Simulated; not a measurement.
# O6Ti2B2F, RPBE: a self-consistent calculation at fixed positions

Program: an electronic-structure code (development build), plane waves with its own PAW datasets. The cell is a crystal's, with a point defect. It was generated, and needn't be a real material.

## Input

Lengths are in Å, energies in eV and positions fractional. Keys for the starting density, mixing and convergence are left out.

```yaml
crystal:
  lattice:
    - [2.446585, 4.206245, 0.000499]
    - [-2.423072, 4.19267, -0.025285]
    - [0.019662, -2.814898, 5.240505]
  atoms:
    - { symbol: O, position: [0.948658, 0.263481, 0.746274] }
    - { symbol: O, position: [0.541663, 0.962161, 0.745909] }
    - { symbol: O, position: [0.259829, 0.565711, 0.746871] }
    - { symbol: O, position: [0.041386, 0.76604, 0.258002] }
    - { symbol: O, position: [0.440033, 0.049421, 0.231379] }
    - { symbol: O, position: [0.746648, 0.452981, 0.247382] }
    - { symbol: Ti, position: [0.000948, 0.002647, 0.002727] }
    - { symbol: Ti, position: [0.495389, 0.485979, 0.488259] }
    - { symbol: B, position: [0.260736, 0.256853, 0.757985] }
    - { symbol: B, position: [0.735469, 0.749589, 0.234485] }
    - { symbol: F, position: [0.699194, 0.86623, 0.542018] }
kpoints:
  mp_grid: { grid: [5, 5, 4], shift: [0.0, 0.0, 0.5] }
magnetization:
  spin_polarized: false
scf:
  occupations: { method: fermi_dirac }
  lower_state_search: "off"
hamiltonian:
  pseudopotentials: { kind: paw }
  xc: rpbe
basis:
  ecutwfc: 420
```

## Result

- Free energy: -9549.7353 eV per cell, -868.1578 eV per atom (its zero depends on the PAW datasets)
- Energy extrapolated to zero smearing: -9549.5838 eV per cell
- Valence electrons: 73
- k-points at the start of the run: 50
- Spin: not polarised

Electrons near each atom are the smooth valence density's integral over a sphere (radii in Å: O 0.95, Ti 1.40, B 1.15, F 0.96). The spheres may overlap, only waves up to 11 Å⁻¹ are summed, and the values aren't ionic charges.

| Atom | Electrons |
|---|---|
| O 1 | 5.78 |
| O 2 | 5.96 |
| O 3 | 5.77 |
| O 4 | 5.79 |
| O 5 | 5.85 |
| O 6 | 5.84 |
| Ti 7 | 10.86 |
| Ti 8 | 10.87 |
| B 9 | 4.35 |
| B 10 | 4.60 |
| F 11 | 6.93 |

Long-wave Fourier components of the smooth valence density, as its integral over the cell times exp(-iG·r), in electrons:

| h k l | d, Å | Re | Im |
|---|---|---|---|
| 0 0 1 | 5.232 | -5.75 | 0.77 |
| 1 0 0 | 4.084 | -2.38 | 5.19 |
| 1 1 -1 | 4.063 | 5.56 | -1.85 |
| 0 1 0 | 4.047 | 4.28 | 3.75 |
| 0 1 -1 | 3.723 | 7.43 | -4.82 |
| 1 0 -1 | 3.709 | 11.7 | -4.81 |
| 1 1 0 | 3.693 | 4.84 | 2.45 |
| 1 0 1 | 2.884 | 19.0 | -5.10 |
| 1 1 -2 | 2.876 | 14.0 | -1.28 |
| 0 1 1 | 2.851 | 15.1 | -2.99 |
| 0 0 2 | 2.616 | -8.97 | -3.05 |
| 0 1 -2 | 2.530 | 1.53 | 5.82 |
| 1 0 -2 | 2.512 | -3.34 | 3.20 |
| 1 1 1 | 2.507 | 3.05 | -4.59 |

This state isn't known to be the ground state.
